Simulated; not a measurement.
# Mg2Fe4O8, r2SCAN: a self-consistent calculation at fixed positions

Program: an electronic-structure code (development build), plane waves with its own PAW datasets. The cell is a known structure type with other elements put in, at an estimated volume. It was generated, and needn't be a real material.

## Input

Lengths are in Å, energies in eV and positions fractional. Keys for the starting density, mixing and convergence are left out.

```yaml
crystal:
  lattice:
    - [0.0, 4.187152, 4.187152]
    - [4.187152, 0.0, 4.187152]
    - [4.187152, 4.187152, 0.0]
  atoms:
    - { symbol: Mg, position: [0.125, 0.125, 0.125] }
    - { symbol: Mg, position: [0.875, 0.875, 0.875] }
    - { symbol: Fe, position: [0.5, 0.5, 0.5], spin: 4.0 }
    - { symbol: Fe, position: [0.0, 0.5, 0.5], spin: 4.0 }
    - { symbol: Fe, position: [0.5, 0.5, 0.0], spin: -4.0 }
    - { symbol: Fe, position: [0.5, 0.0, 0.5], spin: -4.0 }
    - { symbol: O, position: [0.2607, 0.2607, 0.2607] }
    - { symbol: O, position: [0.2821, 0.7393, 0.7393] }
    - { symbol: O, position: [0.2607, 0.2607, 0.7179] }
    - { symbol: O, position: [0.7393, 0.2821, 0.7393] }
    - { symbol: O, position: [0.7179, 0.2607, 0.2607] }
    - { symbol: O, position: [0.7393, 0.7393, 0.7393] }
    - { symbol: O, position: [0.2607, 0.7179, 0.2607] }
    - { symbol: O, position: [0.7393, 0.7393, 0.2821] }
kpoints:
  mp_grid: { grid: [4, 4, 4], shift: [0.0, 0.0, 0.0] }
magnetization:
  spin_polarized: true
scf:
  occupations: { method: fermi_dirac }
hamiltonian:
  pseudopotentials: { kind: paw }
  xc: r2scan
basis:
  ecutwfc: 500
```

## Result

- Free energy: -26352.1665 eV per cell, -1882.2976 eV per atom (its zero depends on the PAW datasets)
- Energy extrapolated to zero smearing: -26352.1648 eV per cell
- Valence electrons: 132
- k-points at the start of the run: 18
- Spin: collinear
- Total spin moment of the cell: about 0.0 μB

Electrons near each atom are the smooth valence density's integral over a sphere (radii in Å: Mg 1.40, Fe 1.40, O 0.95). The spheres may overlap, only waves up to 11 Å⁻¹ are summed, and the values aren't ionic charges. The spin moments are the program's own, from other spheres that don't overlap.

| Atom | Electrons | Spin moment, μB |
|---|---|---|
| Mg 1 | 9.75 | 0.00 |
| Mg 2 | 9.75 | 0.00 |
| Fe 3 | 15.92 | 3.90 |
| Fe 4 | 15.92 | 3.90 |
| Fe 5 | 15.92 | -3.90 |
| Fe 6 | 15.92 | -3.90 |
| O 7 | 5.80 | -0.11 |
| O 8 | 5.80 | -0.11 |
| O 9 | 5.80 | 0.11 |
| O 10 | 5.80 | 0.11 |
| O 11 | 5.80 | -0.11 |
| O 12 | 5.80 | -0.11 |
| O 13 | 5.80 | 0.11 |
| O 14 | 5.80 | 0.11 |

Long-wave Fourier components of the smooth valence density, as its integral over the cell times exp(-iG·r), in electrons:

| h k l | d, Å | Re | Im |
|---|---|---|---|
| 0 0 1 | 4.835 | -19.6 | 0.00 |
| 0 1 0 | 4.835 | -19.6 | 0.00 |
| 1 0 0 | 4.835 | -19.6 | 0.00 |
| 1 1 1 | 4.835 | 19.6 | 0.00 |
| 0 1 -1 | 2.961 | 14.8 | 0.00 |
| 1 0 -1 | 2.961 | 14.8 | 0.00 |
| 1 1 2 | 2.961 | -14.8 | 0.00 |
| 1 2 1 | 2.961 | -14.8 | 0.00 |
| 1 -1 0 | 2.961 | 14.8 | 0.00 |
| 2 1 1 | 2.961 | -14.8 | 0.00 |
| 0 1 2 | 2.525 | -28.4 | 0.00 |
| 0 2 1 | 2.525 | -28.4 | 0.00 |
| 1 0 2 | 2.525 | -28.4 | 0.00 |
| 1 1 -1 | 2.525 | 28.4 | 0.00 |

This state isn't known to be the ground state.
